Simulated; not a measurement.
# Ag3Ca3As3, PBE with spin-orbit coupling: a self-consistent calculation at fixed positions

Program: an electronic-structure code (development build), plane waves with its own PAW datasets. The cell is strained, with displaced atoms. It was generated, and needn't be a real material.

## Input

Lengths are in Å, energies in eV and positions fractional. Keys for the starting density, mixing and convergence are left out.

```yaml
crystal:
  lattice:
    - [7.19747, -0.086365, -0.092181]
    - [-3.673529, 6.413456, 0.050348]
    - [-0.054638, 0.002914, 4.33442]
  atoms:
    - { symbol: Ag, position: [0.253431, 0.999937, 0.011842] }
    - { symbol: Ag, position: [0.75526, 0.75401, 0.988853] }
    - { symbol: Ag, position: [0.005724, 0.25299, 0.017476] }
    - { symbol: Ca, position: [0.581711, 0.993709, 0.498981] }
    - { symbol: Ca, position: [0.417617, 0.412026, 0.499526] }
    - { symbol: Ca, position: [0.002681, 0.593692, 0.499613] }
    - { symbol: As, position: [0.330485, 0.662847, 0.000786] }
    - { symbol: As, position: [0.683183, 0.339019, 0.003453] }
    - { symbol: As, position: [0.983239, 0.986795, 0.488236] }
kpoints:
  mp_grid: { grid: [3, 3, 4], shift: [0.0, 0.5, 0.5] }
magnetization:
  noncollinear: true
  spin_orbit: true
scf:
  occupations: { method: fermi_dirac }
hamiltonian:
  pseudopotentials: { kind: paw_fr }
  xc: pbe
basis:
  ecutwfc: 420
```

## Result

- Free energy: -42805.2475 eV per cell, -4756.1386 eV per atom (its zero depends on the PAW datasets)
- Energy extrapolated to zero smearing: -42805.2466 eV per cell
- Valence electrons: 132
- k-points at the start of the run: 18
- Spin: spinor wavefunctions, with every site's spin moment under 0.01 μB

Electrons near each atom are the smooth valence density's integral over a sphere (radii in Å: Ag 1.40, Ca 1.40, As 1.40). The spheres may overlap, only waves up to 11 Å⁻¹ are summed, and the values aren't ionic charges.

| Atom | Electrons |
|---|---|
| Ag 1 | 18.01 |
| Ag 2 | 18.07 |
| Ag 3 | 18.05 |
| Ca 4 | 8.46 |
| Ca 5 | 8.43 |
| Ca 6 | 8.47 |
| As 7 | 14.11 |
| As 8 | 14.10 |
| As 9 | 14.07 |

Long-wave Fourier components of the smooth valence density, as the integral over the cell of the density times exp(-iG·r), in electrons:

| h k l | d, Å | Re | Im |
|---|---|---|---|
| 0 1 0 | 6.369 | 10.8 | 1.81 |
| 1 -1 0 | 6.329 | 10.5 | 0.26 |
| 1 0 0 | 6.202 | 12.5 | 1.16 |
| 0 0 1 | 4.333 | 36.8 | -3.08 |
| 1 -2 0 | 3.695 | 11.6 | -16.8 |
| 1 1 0 | 3.619 | 10.4 | -14.3 |
| 1 -1 -1 | 3.614 | -4.94 | 0.00 |
| 2 -1 0 | 3.597 | 12.7 | 16.5 |
| 1 0 -1 | 3.588 | -0.42 | 1.02 |
| 0 1 1 | 3.584 | -7.05 | -2.93 |
| 0 1 -1 | 3.581 | -1.78 | 0.42 |
| 1 -1 1 | 3.538 | -4.13 | 0.70 |
| 1 0 1 | 3.517 | -4.04 | -3.25 |
| 0 2 0 | 3.184 | -1.53 | 3.28 |

This state isn't known to be the ground state.
